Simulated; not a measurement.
# Cs2PdCl4, RPBE: a self-consistent calculation at fixed positions

Program: an electronic-structure code (development build), plane waves with its own PAW datasets. The cell matches entry 1532216 of the Crystallography Open Database, at 1.037 times its volume per atom.

## Input

Lengths are in Å, energies in eV and positions fractional. Keys for the starting density, mixing and convergence are left out.

```yaml
crystal:
  lattice:
    - [7.505311, 0.0, 0.0]
    - [0.0, 7.505311, 0.0]
    - [0.0, 0.0, 4.73568]
  atoms:
    - { symbol: Cs, position: [0.0, 0.5, 0.5] }
    - { symbol: Cs, position: [0.5, 0.0, 0.5] }
    - { symbol: Pd, position: [0.0, 0.0, 0.0] }
    - { symbol: Cl, position: [0.221, 0.221, 0.0] }
    - { symbol: Cl, position: [0.779, 0.221, 0.0] }
    - { symbol: Cl, position: [0.779, 0.779, 0.0] }
    - { symbol: Cl, position: [0.221, 0.779, 0.0] }
kpoints:
  mp_grid: { grid: [3, 3, 4], shift: [0.0, 0.0, 0.5] }
magnetization:
  spin_polarized: false
scf:
  occupations: { method: gaussian, width: 0.103 }
  lower_state_search: "off"
hamiltonian:
  pseudopotentials: { kind: paw }
  xc: rpbe
total_charge: 1
basis:
  ecutwfc: 420
```

## Result

- Free energy: -22686.1332 eV per cell, -3240.8762 eV per atom (its zero depends on the PAW datasets)
- Energy extrapolated to zero smearing: -22686.0868 eV per cell
- Valence electrons: 63
- k-points at the start of the run: 6
- Spin: not polarised

Electrons near each atom are the smooth valence density's integral over a sphere (radii in Å: Cs 1.40, Pd 1.40, Cl 1.28). The spheres may overlap, only waves up to 11 Å⁻¹ are summed, and the values aren't ionic charges.

| Atom | Electrons |
|---|---|
| Cs 1 | 6.68 |
| Cs 2 | 6.68 |
| Pd 3 | 17.15 |
| Cl 4 | 6.15 |
| Cl 5 | 6.15 |
| Cl 6 | 6.15 |
| Cl 7 | 6.15 |

Long-wave Fourier components of the smooth valence density, as its integral over the cell times exp(-iG·r), in electrons:

| h k l | d, Å | Re | Im |
|---|---|---|---|
| 0 1 0 | 7.505 | 21.1 | 0.00 |
| 1 0 0 | 7.505 | 21.1 | 0.00 |
| 1 1 0 | 5.307 | 3.86 | 0.00 |
| 1 -1 0 | 5.307 | 3.86 | 0.00 |
| 0 0 1 | 4.736 | 25.0 | 0.00 |
| 0 1 1 | 4.005 | 17.2 | 0.00 |
| 0 1 -1 | 4.005 | 17.2 | 0.00 |
| 1 0 1 | 4.005 | 17.2 | 0.00 |
| 1 0 -1 | 4.005 | 17.2 | 0.00 |
| 0 2 0 | 3.753 | 5.15 | 0.00 |
| 2 0 0 | 3.753 | 5.15 | 0.00 |
| 1 1 1 | 3.533 | 21.3 | 0.00 |
| 1 1 -1 | 3.533 | 21.3 | 0.00 |
| 1 -1 1 | 3.533 | 21.3 | 0.00 |

This state isn't known to be the ground state.
